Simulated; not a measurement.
# Nb8Se8I8, r2SCAN: a self-consistent calculation at fixed positions

Program: an electronic-structure code (development build), plane waves with its own PAW datasets. The cell is strained, with displaced atoms. It was generated, and needn't be a real material.

## Input

Lengths are in Å, energies in eV and positions fractional. Keys for the starting density, mixing and convergence are left out.

```yaml
crystal:
  lattice:
    - [-5.064664, -0.12809, 5.403294]
    - [5.208324, -0.024028, 5.546953]
    - [0.104062, 10.451294, -0.152118]
  atoms:
    - { symbol: Nb, position: [0.998792, 0.801216, 0.396067], spin: 1.0 }
    - { symbol: Nb, position: [0.504697, 0.31181, 0.902458], spin: -1.0 }
    - { symbol: Nb, position: [0.194951, 0.000885, 0.59918], spin: 1.0 }
    - { symbol: Nb, position: [0.696542, 0.500958, 0.100883], spin: -1.0 }
    - { symbol: Nb, position: [0.305994, 0.495691, 0.097609], spin: 1.0 }
    - { symbol: Nb, position: [0.798653, 0.001369, 0.594667], spin: -1.0 }
    - { symbol: Nb, position: [0.998723, 0.191341, 0.397414], spin: 1.0 }
    - { symbol: Nb, position: [0.500961, 0.69546, 0.905313], spin: -1.0 }
    - { symbol: Se, position: [0.996385, 0.251935, 0.624597] }
    - { symbol: Se, position: [0.502068, 0.747115, 0.126149] }
    - { symbol: Se, position: [0.257872, 0.49975, 0.874685] }
    - { symbol: Se, position: [0.749457, 0.004844, 0.378813] }
    - { symbol: Se, position: [0.245323, 0.996423, 0.376074] }
    - { symbol: Se, position: [0.744934, 0.498364, 0.872067] }
    - { symbol: Se, position: [0.004619, 0.747642, 0.622785] }
    - { symbol: Se, position: [0.500457, 0.256734, 0.124234] }
    - { symbol: I, position: [0.001989, 0.25032, 0.122113] }
    - { symbol: I, position: [0.496494, 0.75412, 0.620571] }
    - { symbol: I, position: [0.249923, 0.501182, 0.37277] }
    - { symbol: I, position: [0.748535, 0.002518, 0.86996] }
    - { symbol: I, position: [0.253383, 0.002361, 0.869568] }
    - { symbol: I, position: [0.757209, 0.500461, 0.374577] }
    - { symbol: I, position: [0.997284, 0.747841, 0.124771] }
    - { symbol: I, position: [0.505102, 0.25146, 0.628786] }
kpoints:
  mp_grid: { grid: [3, 3, 2], shift: [0.0, 0.5, 0.5] }
magnetization:
  spin_polarized: true
scf:
  occupations: { method: fermi_dirac }
hamiltonian:
  pseudopotentials: { kind: paw }
  xc: r2scan
basis:
  ecutwfc: 500
```

## Result

- Free energy: -140573.6785 eV per cell, -5857.2366 eV per atom (its zero depends on the PAW datasets)
- Energy extrapolated to zero smearing: -140573.5390 eV per cell
- Valence electrons: 368
- k-points at the start of the run: 9
- Spin: collinear

Electrons near each atom are the smooth valence density's integral over a sphere (radii in Å: Nb 1.40, Se 1.40, I 1.40). The spheres may overlap, only waves up to 11 Å⁻¹ are summed, and the values aren't ionic charges. The spin moments are the program's own, from other spheres that don't overlap.

| Atom | Electrons | Spin moment, μB |
|---|---|---|
| Nb 1 | 11.70 | 0.29 |
| Nb 2 | 11.86 | -0.22 |
| Nb 3 | 11.71 | 0.18 |
| Nb 4 | 11.76 | -0.16 |
| Nb 5 | 11.80 | -0.26 |
| Nb 6 | 11.73 | 0.25 |
| Nb 7 | 11.74 | 0.19 |
| Nb 8 | 11.77 | -0.23 |
| Se 9 | 15.47 | 0.01 |
| Se 10 | 15.57 | -0.01 |
| Se 11 | 15.65 | 0.00 |
| Se 12 | 15.66 | 0.00 |
| Se 13 | 15.59 | 0.01 |
| Se 14 | 15.57 | -0.01 |
| Se 15 | 15.44 | 0.01 |
| Se 16 | 15.62 | -0.01 |
| I 17 | 15.21 | 0.00 |
| I 18 | 15.21 | 0.00 |
| I 19 | 15.20 | 0.00 |
| I 20 | 15.20 | 0.00 |
| I 21 | 15.21 | 0.00 |
| I 22 | 15.22 | 0.00 |
| I 23 | 15.22 | 0.00 |
| I 24 | 15.22 | 0.00 |

Long-wave Fourier components of the smooth valence density, as its integral over the cell times exp(-iG·r), in electrons:

| h k l | d, Å | Re | Im |
|---|---|---|---|
| 0 0 1 | 10.447 | -0.71 | -0.10 |
| 0 1 0 | 7.593 | -1.74 | -0.63 |
| 1 0 0 | 7.388 | -0.98 | 1.17 |
| 0 1 -1 | 6.156 | -50.3 | -20.0 |
| 1 0 -1 | 6.132 | -47.8 | 19.3 |
| 0 1 1 | 6.128 | -46.9 | 17.4 |
| 1 0 1 | 5.936 | -47.6 | -19.8 |
| 1 1 0 | 5.472 | 30.8 | -0.02 |
| 0 0 2 | 5.223 | 25.6 | 0.17 |
| 1 -1 0 | 5.134 | 26.3 | -0.10 |
| 1 1 -1 | 4.906 | 0.25 | -0.89 |
| 1 1 1 | 4.791 | 0.32 | 0.71 |
| 1 -1 -1 | 4.646 | 3.80 | 1.32 |
| 1 -1 1 | 4.571 | 4.51 | -2.04 |

This state isn't known to be the ground state.
